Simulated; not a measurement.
# SmFe5, PBE: a self-consistent calculation at fixed positions

Program: an electronic-structure code (development build), plane waves with its own PAW datasets. The cell is strained, with displaced atoms. It was generated, and needn't be a real material.

## Input

Lengths are in Å, energies in eV and positions fractional. Keys for the starting density, mixing and convergence are left out.

```yaml
crystal:
  lattice:
    - [4.932291, -0.019333, 0.042836]
    - [-2.482888, 4.317526, 0.008124]
    - [0.035841, 0.028541, 3.959584]
  atoms:
    - { symbol: Sm, position: [0.998515, 0.973424, 0.006361] }
    - { symbol: Fe, position: [0.32962, 0.668088, 0.995] }
    - { symbol: Fe, position: [0.668643, 0.357464, 0.002758] }
    - { symbol: Fe, position: [0.483551, 0.007263, 0.491639] }
    - { symbol: Fe, position: [0.502594, 0.502028, 0.480545] }
    - { symbol: Fe, position: [0.002678, 0.512073, 0.511341] }
kpoints:
  mp_grid: { grid: [4, 4, 5], shift: [0.0, 0.0, 0.0] }
magnetization:
  spin_polarized: true
scf:
  occupations: { method: fermi_dirac }
hamiltonian:
  pseudopotentials: { kind: paw }
  xc: pbe
basis:
  ecutwfc: 420
```

## Result

- Free energy: -30646.3396 eV per cell, -5107.7233 eV per atom (its zero depends on the PAW datasets)
- Energy extrapolated to zero smearing: -30646.1455 eV per cell
- Valence electrons: 96
- k-points at the start of the run: 42
- Spin: collinear
- Total spin moment of the cell: about 4.4 μB

Electrons near each atom are the smooth valence density's integral over a sphere (radii in Å: Sm 1.40, Fe 1.40). The spheres may overlap, only waves up to 11 Å⁻¹ are summed, and the values aren't ionic charges. The spin moments are the program's own, from other spheres that don't overlap.

| Atom | Electrons | Spin moment, μB |
|---|---|---|
| Sm 1 | 13.93 | -5.34 |
| Fe 2 | 15.99 | 2.18 |
| Fe 3 | 16.05 | 2.09 |
| Fe 4 | 15.96 | 2.12 |
| Fe 5 | 16.06 | 1.94 |
| Fe 6 | 16.05 | 1.99 |

Long-wave Fourier components of the smooth valence density, as its integral over the cell times exp(-iG·r), in electrons:

| h k l | d, Å | Re | Im |
|---|---|---|---|
| 0 1 0 | 4.307 | -17.1 | 3.71 |
| 1 -1 0 | 4.295 | -14.0 | -5.71 |
| 1 0 0 | 4.265 | -14.8 | -1.36 |
| 0 0 1 | 3.959 | -1.96 | -1.61 |
| 0 1 1 | 2.936 | 6.48 | 1.54 |
| 1 0 1 | 2.935 | 9.21 | 3.57 |
| 1 -1 1 | 2.923 | 8.79 | -1.87 |
| 1 -1 -1 | 2.899 | 9.88 | 2.21 |
| 0 1 -1 | 2.894 | 7.33 | 2.31 |
| 1 0 -1 | 2.870 | 8.08 | -1.15 |
| 1 -2 0 | 2.490 | 16.4 | 0.43 |
| 1 1 0 | 2.473 | 16.9 | -0.22 |
| 2 -1 0 | 2.466 | 16.5 | 3.11 |
| 0 2 0 | 2.154 | 25.6 | 0.53 |

This state isn't known to be the ground state. An open f shell has many self-consistent states, and a run often ends in a higher one.
